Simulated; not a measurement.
# K2F6YRb, r2SCAN: a self-consistent calculation at fixed positions

Program: an electronic-structure code (development build), plane waves with its own PAW datasets. The cell is a known structure type with other elements put in, at an estimated volume. It was generated, and needn't be a real material.

## Input

Lengths are in Å, energies in eV and positions fractional. Keys for the starting density, mixing and convergence are left out.

```yaml
crystal:
  lattice:
    - [0.0, 4.714699, 4.714699]
    - [4.714699, 0.0, 4.714699]
    - [4.714699, 4.714699, 0.0]
  atoms:
    - { symbol: K, position: [0.25, 0.25, 0.25] }
    - { symbol: K, position: [0.75, 0.75, 0.75] }
    - { symbol: F, position: [0.78, 0.22, 0.22] }
    - { symbol: F, position: [0.22, 0.78, 0.22] }
    - { symbol: F, position: [0.22, 0.78, 0.78] }
    - { symbol: F, position: [0.78, 0.22, 0.78] }
    - { symbol: F, position: [0.22, 0.22, 0.78] }
    - { symbol: F, position: [0.78, 0.78, 0.22] }
    - { symbol: "Y", position: [0.0, 0.0, 0.0] }
    - { symbol: Rb, position: [0.5, 0.5, 0.5] }
kpoints:
  mp_grid: { grid: [4, 4, 4], shift: [0.0, 0.0, 0.0] }
magnetization:
  spin_polarized: false
scf:
  occupations: { method: gaussian, width: 0.1737 }
  lower_state_search: "off"
hamiltonian:
  pseudopotentials: { kind: paw }
  xc: r2scan
basis:
  ecutwfc: 500
```

## Result

- Free energy: -15098.0262 eV per cell, -1509.8026 eV per atom (its zero depends on the PAW datasets)
- Energy extrapolated to zero smearing: -15098.0262 eV per cell
- Valence electrons: 80
- k-points at the start of the run: 8
- Spin: not polarised

Electrons near each atom are the smooth valence density's integral over a sphere (radii in Å: K 1.40, F 0.96, Y 1.40, Rb 1.40). The spheres may overlap, only waves up to 11 Å⁻¹ are summed, and the values aren't ionic charges.

| Atom | Electrons |
|---|---|
| K 1 | 7.76 |
| K 2 | 7.76 |
| F 3 | 6.76 |
| F 4 | 6.76 |
| F 5 | 6.76 |
| F 6 | 6.76 |
| F 7 | 6.76 |
| F 8 | 6.76 |
| Y 9 | 9.47 |
| Rb 10 | 7.53 |

Long-wave Fourier components of the smooth valence density, as its integral over the cell times exp(-iG·r), in electrons:

| h k l | d, Å | Re | Im |
|---|---|---|---|
| 0 0 1 | 5.444 | 8.91 | 0.00 |
| 0 1 0 | 5.444 | 8.91 | 0.00 |
| 1 0 0 | 5.444 | 8.91 | 0.00 |
| 1 1 1 | 5.444 | 8.91 | 0.00 |
| 0 1 1 | 4.715 | 14.6 | 0.00 |
| 1 0 1 | 4.715 | 14.6 | 0.00 |
| 1 1 0 | 4.715 | 14.6 | 0.00 |
| 1 2 1 | 3.334 | 11.5 | 0.00 |
| 2 1 1 | 3.334 | 11.5 | 0.00 |
| 0 1 -1 | 3.334 | 11.5 | 0.00 |
| 1 0 -1 | 3.334 | 11.5 | 0.00 |
| 1 1 2 | 3.334 | 11.5 | 0.00 |
| 1 -1 0 | 3.334 | 11.5 | 0.00 |
| 0 1 2 | 2.843 | -0.66 | 0.00 |

This state isn't known to be the ground state.
